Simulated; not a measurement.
# Ba2Sb2Li2, r2SCAN: a self-consistent calculation at fixed positions

Program: an electronic-structure code (development build), plane waves with its own PAW datasets. The cell is strained, with displaced atoms. It was generated, and needn't be a real material.

## Input

Lengths are in Å, energies in eV and positions fractional. Keys for the starting density, mixing and convergence are left out.

```yaml
crystal:
  lattice:
    - [5.090131, 0.115031, -0.003259]
    - [-2.445446, 4.265779, 0.008864]
    - [-0.005997, 0.015373, 8.990248]
  atoms:
    - { symbol: Ba, position: [0.00209, 0.966928, 0.97652] }
    - { symbol: Ba, position: [0.000765, 0.043576, 0.493507] }
    - { symbol: Sb, position: [0.6566, 0.339118, 0.234205] }
    - { symbol: Sb, position: [0.320905, 0.66255, 0.76355] }
    - { symbol: Li, position: [0.328766, 0.691239, 0.262486] }
    - { symbol: Li, position: [0.690279, 0.330354, 0.755527] }
kpoints:
  mp_grid: { grid: [4, 4, 2], shift: [0.0, 0.0, 0.0] }
magnetization:
  spin_polarized: false
scf:
  occupations: { method: gaussian, width: 0.027 }
  lower_state_search: "off"
hamiltonian:
  pseudopotentials: { kind: paw }
  xc: r2scan
basis:
  ecutwfc: 500
```

## Result

- Free energy: -25343.9137 eV per cell, -4223.9856 eV per atom (its zero depends on the PAW datasets)
- Energy extrapolated to zero smearing: -25343.9137 eV per cell
- Valence electrons: 56
- k-points at the start of the run: 20
- Spin: not polarised

Electrons near each atom are the smooth valence density's integral over a sphere (radii in Å: Ba 1.40, Sb 1.40, Li 1.40). The spheres may overlap, only waves up to 11 Å⁻¹ are summed, and the values aren't ionic charges.

| Atom | Electrons |
|---|---|
| Ba 1 | 7.36 |
| Ba 2 | 7.32 |
| Sb 3 | 13.17 |
| Sb 4 | 13.21 |
| Li 5 | 2.54 |
| Li 6 | 2.56 |

Long-wave Fourier components of the smooth valence density, as the integral over the cell of the density times exp(-iG·r), in electrons:

| h k l | d, Å | Re | Im |
|---|---|---|---|
| 0 0 1 | 8.990 | 2.43 | 0.91 |
| 0 0 2 | 4.495 | -16.2 | 2.35 |
| 1 0 0 | 4.473 | -1.87 | -0.82 |
| 0 1 0 | 4.320 | -3.12 | -0.16 |
| 1 -1 0 | 4.298 | -2.98 | -0.60 |
| 1 0 1 | 4.006 | 14.4 | 2.35 |
| 1 0 -1 | 4.004 | -16.3 | -1.90 |
| 0 1 1 | 3.899 | -15.8 | 2.39 |
| 0 1 -1 | 3.889 | 13.8 | 1.70 |
| 1 -1 -1 | 3.882 | 14.6 | -1.85 |
| 1 -1 1 | 3.873 | -16.3 | -3.66 |
| 1 0 2 | 3.172 | 21.0 | 2.08 |
| 1 0 -2 | 3.170 | 14.8 | -1.01 |
| 0 1 2 | 3.120 | 14.9 | 0.88 |

This state isn't known to be the ground state.
